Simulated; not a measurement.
# Eu2PbP, PBE +U: a self-consistent calculation at fixed positions

Program: an electronic-structure code (development build), plane waves with its own PAW datasets. The cell is a known structure type with other elements put in, then strained and with its atoms displaced. It was generated, and needn't be a real material.

## Input

Lengths are in Å, energies in eV and positions fractional. Keys for the starting density, mixing and convergence are left out.

```yaml
crystal:
  lattice:
    - [2.287293, 3.850232, -0.043791]
    - [-2.228191, 3.81611, -0.077238]
    - [0.035979, -2.671775, 7.332797]
  atoms:
    - { symbol: Eu, position: [0.253313, 0.226471, 0.719682] }
    - { symbol: Eu, position: [0.768073, 0.756152, 0.289006] }
    - { symbol: Pb, position: [0.992865, 0.998854, 0.998715] }
    - { symbol: P, position: [0.495186, 0.494344, 0.496258] }
kpoints:
  mp_grid: { grid: [5, 5, 3], shift: [0.0, 0.5, 0.5] }
magnetization:
  spin_polarized: true
scf:
  occupations: { method: fermi_dirac, width: 0.0909 }
hamiltonian:
  pseudopotentials: { kind: paw }
  xc: pbe
  hubbard:
    projectors: all-electron-ortho-atomic
    sites: [{ species: Eu, l: f, u_eff: 4.86 }]
basis:
  ecutwfc: 420
```

## Result

- Free energy: -30197.0364 eV per cell, -7549.2591 eV per atom (its zero depends on the PAW datasets)
- Energy extrapolated to zero smearing: -30196.9924 eV per cell
- Valence electrons: 53
- k-points at the start of the run: 38
- Spin: collinear
- Total spin moment of the cell: about 0.0 μB

Electrons near each atom are the smooth valence density's integral over a sphere (radii in Å: Eu 1.40, Pb 1.40, P 1.39). The spheres may overlap, only waves up to 11 Å⁻¹ are summed, and the values aren't ionic charges. The spin moments are the program's own, from other spheres that don't overlap.

| Atom | Electrons | Spin moment, μB |
|---|---|---|
| Eu 1 | 14.84 | -6.83 |
| Eu 2 | 14.85 | 6.82 |
| Pb 3 | 12.06 | -0.01 |
| P 4 | 4.41 | 0.00 |

Long-wave Fourier components of the smooth valence density, as its integral over the cell times exp(-iG·r), in electrons:

| h k l | d, Å | Re | Im |
|---|---|---|---|
| 0 0 1 | 7.289 | 1.50 | 0.17 |
| 1 0 0 | 3.853 | 7.52 | 0.26 |
| 1 1 -1 | 3.795 | 8.22 | 0.31 |
| 0 1 0 | 3.786 | 8.56 | 0.08 |
| 1 0 -1 | 3.691 | -10.8 | 1.25 |
| 0 1 -1 | 3.677 | -10.8 | -1.83 |
| 0 0 2 | 3.644 | -8.98 | 1.39 |
| 1 1 0 | 3.580 | -10.8 | 0.91 |
| 1 1 -2 | 3.186 | 29.6 | 1.14 |
| 1 0 1 | 3.179 | 29.6 | -1.32 |
| 0 1 1 | 3.112 | 28.8 | 0.76 |
| 0 1 -2 | 2.938 | 12.0 | 0.66 |
| 1 0 -2 | 2.922 | 12.8 | 0.14 |
| 1 1 1 | 2.837 | 11.9 | 0.02 |

This state isn't known to be the ground state.
